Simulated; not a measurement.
# C4B4Tb2, PBE +U: a self-consistent calculation at fixed positions

Program: an electronic-structure code (development build), plane waves with its own PAW datasets. The cell is strained, with displaced atoms. It was generated, and needn't be a real material.

## Input

Lengths are in Å, energies in eV and positions fractional. Keys for the starting density, mixing and convergence are left out.

```yaml
crystal:
  lattice:
    - [5.42397, 0.061567, 0.026625]
    - [0.061567, 5.295081, 0.066182]
    - [0.017844, 0.044354, 3.577534]
  atoms:
    - { symbol: C, position: [0.17988, 0.646225, 0.521158], spin: 0.0 }
    - { symbol: C, position: [0.334674, 0.152425, 0.547064], spin: 0.0 }
    - { symbol: C, position: [0.848951, 0.331807, 0.480274], spin: 0.0 }
    - { symbol: C, position: [0.650325, 0.832284, 0.519144], spin: 0.0 }
    - { symbol: B, position: [0.367732, 0.839859, 0.480237], spin: 0.0 }
    - { symbol: B, position: [0.135945, 0.358223, 0.501489], spin: 0.0 }
    - { symbol: B, position: [0.63215, 0.146817, 0.4927], spin: 0.0 }
    - { symbol: B, position: [0.862243, 0.633639, 0.506611], spin: 0.0 }
    - { symbol: Tb, position: [0.980005, 0.990042, 0.983827], spin: 6.0 }
    - { symbol: Tb, position: [0.511567, 0.486378, 0.008748], spin: -6.0 }
kpoints:
  mp_grid: { grid: [4, 4, 5], shift: [0.0, 0.5, 0.0] }
magnetization:
  spin_polarized: true
scf:
  occupations: { method: methfessel_paxton, width: 0.2626 }
hamiltonian:
  pseudopotentials: { kind: paw }
  xc: pbe
  hubbard:
    projectors: all-electron-ortho-atomic
    sites: [{ species: Tb, l: f, u_eff: 6.35 }]
basis:
  ecutwfc: 420
```

## Result

- Free energy: -21517.5931 eV per cell, -2151.7593 eV per atom (its zero depends on the PAW datasets)
- Energy extrapolated to zero smearing: -21517.5940 eV per cell
- Valence electrons: 66
- k-points at the start of the run: 40
- Spin: collinear
- Total spin moment of the cell: about 0.0 μB

Electrons near each atom are the smooth valence density's integral over a sphere (radii in Å: C 1.06, B 1.15, Tb 1.40). The spheres may overlap, only waves up to 11 Å⁻¹ are summed, and the values aren't ionic charges. The spin moments are the program's own, from other spheres that don't overlap.

| Atom | Electrons | Spin moment, μB |
|---|---|---|
| C 1 | 4.33 | 0.00 |
| C 2 | 4.23 | 0.00 |
| C 3 | 4.34 | 0.00 |
| C 4 | 4.31 | 0.00 |
| B 5 | 3.90 | 0.00 |
| B 6 | 3.95 | 0.00 |
| B 7 | 3.71 | 0.00 |
| B 8 | 3.66 | 0.00 |
| Tb 9 | 16.81 | 6.01 |
| Tb 10 | 16.87 | -5.99 |

Long-wave Fourier components of the smooth valence density, as its integral over the cell times exp(-iG·r), in electrons:

| h k l | d, Å | Re | Im |
|---|---|---|---|
| 1 0 0 | 5.423 | -0.52 | 2.65 |
| 0 1 0 | 5.293 | -0.44 | -0.42 |
| 1 1 0 | 3.832 | 20.7 | 2.02 |
| 1 -1 0 | 3.745 | 20.1 | -0.20 |
| 0 0 1 | 3.577 | 8.00 | 1.61 |
| 1 0 1 | 2.999 | 0.79 | 3.98 |
| 0 1 1 | 2.998 | 0.05 | 1.86 |
| 1 0 -1 | 2.973 | -0.62 | 1.12 |
| 0 1 -1 | 2.930 | 0.57 | -2.40 |
| 2 0 0 | 2.711 | 16.1 | 1.31 |
| 1 1 1 | 2.647 | 23.7 | 2.08 |
| 0 2 0 | 2.646 | 15.6 | 2.53 |
| 1 -1 -1 | 2.601 | 24.1 | -2.80 |
| 1 1 -1 | 2.583 | 24.4 | 2.93 |

This state isn't known to be the ground state. An open f shell has many self-consistent states, and a run often ends in a higher one.
